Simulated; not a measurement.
# Cs2SbAgCl6, PBE: a self-consistent calculation at fixed positions

Program: an electronic-structure code (development build), plane waves with its own PAW datasets. The cell is disordered. It was generated, and needn't be a real material.

## Input

Lengths are in Å, energies in eV and positions fractional. Keys for the starting density, mixing and convergence are left out.

```yaml
crystal:
  lattice:
    - [6.569759, 1.073424, 0.3834]
    - [0.545888, 7.332007, -0.908737]
    - [-0.63883, -0.163825, 7.19663]
  atoms:
    - { symbol: Cs, position: [0.065822, 0.486156, 0.835877] }
    - { symbol: Cs, position: [0.507823, 0.778881, 0.190269] }
    - { symbol: Sb, position: [0.945078, 0.037373, 0.227163] }
    - { symbol: Ag, position: [0.624326, 0.257727, 0.962522] }
    - { symbol: Cl, position: [0.680652, 0.243872, 0.529416] }
    - { symbol: Cl, position: [0.983807, 0.858961, 0.558214] }
    - { symbol: Cl, position: [0.142918, 0.997956, 0.870787] }
    - { symbol: Cl, position: [0.336353, 0.43791, 0.406455] }
    - { symbol: Cl, position: [0.49585, 0.880411, 0.691416] }
    - { symbol: Cl, position: [0.957465, 0.426442, 0.303226] }
kpoints:
  mp_grid: { grid: [3, 3, 3], shift: [0.0, 0.0, 0.0] }
magnetization:
  spin_polarized: false
scf:
  occupations: { method: fermi_dirac }
  lower_state_search: "off"
hamiltonian:
  pseudopotentials: { kind: paw }
  xc: pbe
basis:
  ecutwfc: 420
```

## Result

- Free energy: -31898.2189 eV per cell, -3189.8219 eV per atom (its zero depends on the PAW datasets)
- Energy extrapolated to zero smearing: -31898.1049 eV per cell
- Valence electrons: 94
- k-points at the start of the run: 14
- Spin: not polarised

Electrons near each atom are the smooth valence density's integral over a sphere (radii in Å: Cs 1.40, Sb 1.40, Ag 1.40, Cl 1.28). The spheres may overlap, only waves up to 11 Å⁻¹ are summed, and the values aren't ionic charges.

| Atom | Electrons |
|---|---|
| Cs 1 | 6.67 |
| Cs 2 | 6.68 |
| Sb 3 | 12.74 |
| Ag 4 | 17.76 |
| Cl 5 | 6.07 |
| Cl 6 | 6.09 |
| Cl 7 | 6.11 |
| Cl 8 | 6.06 |
| Cl 9 | 6.10 |
| Cl 10 | 6.08 |

Long-wave Fourier components of the smooth valence density, as its integral over the cell times exp(-iG·r), in electrons:

| h k l | d, Å | Re | Im |
|---|---|---|---|
| 0 0 1 | 7.144 | 7.72 | -5.09 |
| 0 1 0 | 7.140 | 10.0 | -16.3 |
| 1 0 0 | 6.497 | 3.22 | 11.7 |
| 0 1 -1 | 5.469 | 4.13 | -11.0 |
| 1 1 0 | 5.446 | 21.5 | 9.19 |
| 1 0 1 | 4.808 | -2.39 | -2.78 |
| 1 0 -1 | 4.805 | -11.0 | 14.1 |
| 0 1 1 | 4.714 | 2.07 | -12.5 |
| 1 1 -1 | 4.586 | 10.4 | 6.06 |
| 1 -1 0 | 4.348 | -8.88 | 0.10 |
| 1 1 1 | 4.115 | 3.63 | -8.52 |
| 1 -1 1 | 3.872 | 6.13 | -20.7 |
| 1 -1 -1 | 3.574 | -20.6 | 3.59 |
| 0 0 2 | 3.572 | 0.36 | 7.77 |

This state isn't known to be the ground state.
